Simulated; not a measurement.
# Li2Co2F8, a composed functional: a self-consistent calculation at fixed positions

Program: an electronic-structure code (development build), plane waves with its own PAW datasets. The cell matches entry 1000261 of the Crystallography Open Database, at 0.993 times its volume per atom.

## Input

Lengths are in Å, energies in eV and positions fractional. Keys for the starting density, mixing and convergence are left out.

```yaml
crystal:
  lattice:
    - [5.41714459, 0.0, 0.0]
    - [0.0, 4.6355417, 0.0]
    - [-2.26844426, 0.0, 5.03717823]
  atoms:
    - { symbol: Li, position: [0.5, 0.5, 0.0] }
    - { symbol: Li, position: [0.5, 0.0, 0.5] }
    - { symbol: Co, position: [0.0, 0.0, 0.0] }
    - { symbol: Co, position: [0.0, 0.5, 0.5] }
    - { symbol: F, position: [0.8532, 0.7924, 0.6668] }
    - { symbol: F, position: [0.1468, 0.2924, 0.8332] }
    - { symbol: F, position: [0.1468, 0.2076, 0.3332] }
    - { symbol: F, position: [0.8532, 0.7076, 0.1668] }
    - { symbol: F, position: [0.3249, 0.6844, 0.6239] }
    - { symbol: F, position: [0.6751, 0.1844, 0.8761] }
    - { symbol: F, position: [0.6751, 0.3156, 0.3761] }
    - { symbol: F, position: [0.3249, 0.8156, 0.1239] }
kpoints:
  mp_grid: { grid: [4, 4, 4], shift: [0.5, 0.0, 0.0] }
magnetization:
  spin_polarized: false
scf:
  occupations: { method: fermi_dirac }
  lower_state_search: "off"
hamiltonian:
  pseudopotentials: { kind: paw }
  xc: { exchange: { b88: 0.79, rpbe: 0.21 }, correlation: lda }
basis:
  ecutwfc: 420
```

## Result

- Free energy: -17299.1083 eV per cell, -1441.5924 eV per atom (its zero depends on the PAW datasets)
- Energy extrapolated to zero smearing: -17299.0525 eV per cell
- Valence electrons: 96
- k-points at the start of the run: 24
- Spin: not polarised

Electrons near each atom are the smooth valence density's integral over a sphere (radii in Å: Li 1.40, Co 1.39, F 0.96). The spheres may overlap, only waves up to 11 Å⁻¹ are summed, and the values aren't ionic charges.

| Atom | Electrons |
|---|---|
| Li 1 | 3.36 |
| Li 2 | 3.36 |
| Co 3 | 17.40 |
| Co 4 | 17.40 |
| F 5 | 6.71 |
| F 6 | 6.71 |
| F 7 | 6.71 |
| F 8 | 6.71 |
| F 9 | 6.74 |
| F 10 | 6.74 |
| F 11 | 6.74 |
| F 12 | 6.74 |

Long-wave Fourier components of the smooth valence density, as its integral over the cell times exp(-iG·r), in electrons:

| h k l | d, Å | Re | Im |
|---|---|---|---|
| 1 0 0 | 4.939 | 28.4 | 0.00 |
| 0 1 1 | 3.411 | 25.8 | 0.00 |
| 0 1 -1 | 3.411 | 25.8 | 0.00 |
| 1 1 0 | 3.380 | 1.36 | 0.00 |
| 1 -1 0 | 3.380 | -1.36 | 0.00 |
| 1 1 -1 | 3.263 | 34.4 | 0.00 |
| 1 -1 -1 | 3.263 | 34.4 | 0.00 |
| 1 0 -2 | 2.746 | 18.0 | 0.00 |
| 0 0 2 | 2.519 | 16.4 | 0.00 |
| 1 1 1 | 2.500 | 13.2 | 0.00 |
| 1 -1 1 | 2.500 | 13.2 | 0.00 |
| 2 0 0 | 2.470 | 8.80 | 0.00 |
| 1 1 -2 | 2.363 | 5.82 | 0.00 |
| 1 -1 -2 | 2.363 | -5.82 | 0.00 |

This state isn't known to be the ground state.
